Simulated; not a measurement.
# H6Li2Dy2, PBE: a self-consistent calculation at fixed positions

Program: an electronic-structure code (development build), plane waves with its own PAW datasets. The cell is a known structure type with other elements put in, at an estimated volume. It was generated, and needn't be a real material.

## Input

Lengths are in Å, energies in eV and positions fractional. Keys for the starting density, mixing and convergence are left out.

```yaml
crystal:
  lattice:
    - [7.40975503, 0.0, 0.0]
    - [0.0, 3.70487751, 0.0]
    - [0.0, 0.0, 3.70487751]
  atoms:
    - { symbol: H, position: [0.25, 0.0, 0.0], spin: 0.0 }
    - { symbol: H, position: [0.75, 0.0, 0.0], spin: 0.0 }
    - { symbol: H, position: [0.0, 0.5, 0.0], spin: 0.0 }
    - { symbol: H, position: [0.5, 0.5, 0.0], spin: 0.0 }
    - { symbol: H, position: [0.0, 0.0, 0.5], spin: 0.0 }
    - { symbol: H, position: [0.5, 0.0, 0.5], spin: 0.0 }
    - { symbol: Li, position: [0.0, 0.0, 0.0], spin: 0.0 }
    - { symbol: Li, position: [0.5, 0.0, 0.0], spin: 0.0 }
    - { symbol: Dy, position: [0.25, 0.5, 0.5], spin: 5.0 }
    - { symbol: Dy, position: [0.75, 0.5, 0.5], spin: -5.0 }
kpoints:
  mp_grid: { grid: [3, 5, 5], shift: [0.5, 0.0, 0.0] }
magnetization:
  spin_polarized: true
scf:
  occupations: { method: fermi_dirac, width: 0.0216 }
hamiltonian:
  pseudopotentials: { kind: paw }
  xc: pbe
basis:
  ecutwfc: 420
```

## Result

- Free energy: -21719.9086 eV per cell, -2171.9909 eV per atom (its zero depends on the PAW datasets)
- Energy extrapolated to zero smearing: -21719.8967 eV per cell
- Valence electrons: 52
- k-points at the start of the run: 38 (the crystal's symmetry wasn't imposed)
- Spin: collinear
- Total spin moment of the cell: about 0.0 μB

Electrons near each atom are the smooth valence density's integral over a sphere (radii in Å: H 0.66, Li 1.40, Dy 1.40). The spheres may overlap, only waves up to 11 Å⁻¹ are summed, and the values aren't ionic charges. The spin moments are the program's own, from other spheres that don't overlap.

| Atom | Electrons | Spin moment, μB |
|---|---|---|
| H 1 | 0.65 | -0.01 |
| H 2 | 0.65 | 0.01 |
| H 3 | 0.65 | 0.00 |
| H 4 | 0.65 | 0.00 |
| H 5 | 0.65 | 0.00 |
| H 6 | 0.65 | 0.00 |
| Li 7 | 3.26 | 0.00 |
| Li 8 | 3.26 | 0.00 |
| Dy 9 | 17.82 | 4.31 |
| Dy 10 | 17.82 | -4.31 |

Long-wave Fourier components of the smooth valence density, as its integral over the cell times exp(-iG·r), in electrons:

| h k l | d, Å | Re | Im |
|---|---|---|---|
| 2 0 0 | 3.705 | -22.8 | 0.00 |
| 0 0 1 | 3.705 | -22.9 | 0.00 |
| 0 1 0 | 3.705 | -22.9 | 0.00 |
| 2 0 1 | 2.620 | 25.0 | 0.00 |
| 2 0 -1 | 2.620 | 25.0 | 0.00 |
| 2 1 0 | 2.620 | 25.0 | 0.00 |
| 2 -1 0 | 2.620 | 25.0 | 0.00 |
| 0 1 1 | 2.620 | 25.1 | 0.00 |
| 0 1 -1 | 2.620 | 25.1 | 0.00 |
| 2 1 1 | 2.139 | -18.9 | 0.00 |
| 2 1 -1 | 2.139 | -18.9 | 0.00 |
| 2 -1 1 | 2.139 | -18.9 | 0.00 |
| 2 -1 -1 | 2.139 | -18.9 | 0.00 |
| 4 0 0 | 1.852 | 21.1 | 0.00 |

This state isn't known to be the ground state. An open f shell has many self-consistent states, and a run often ends in a higher one.
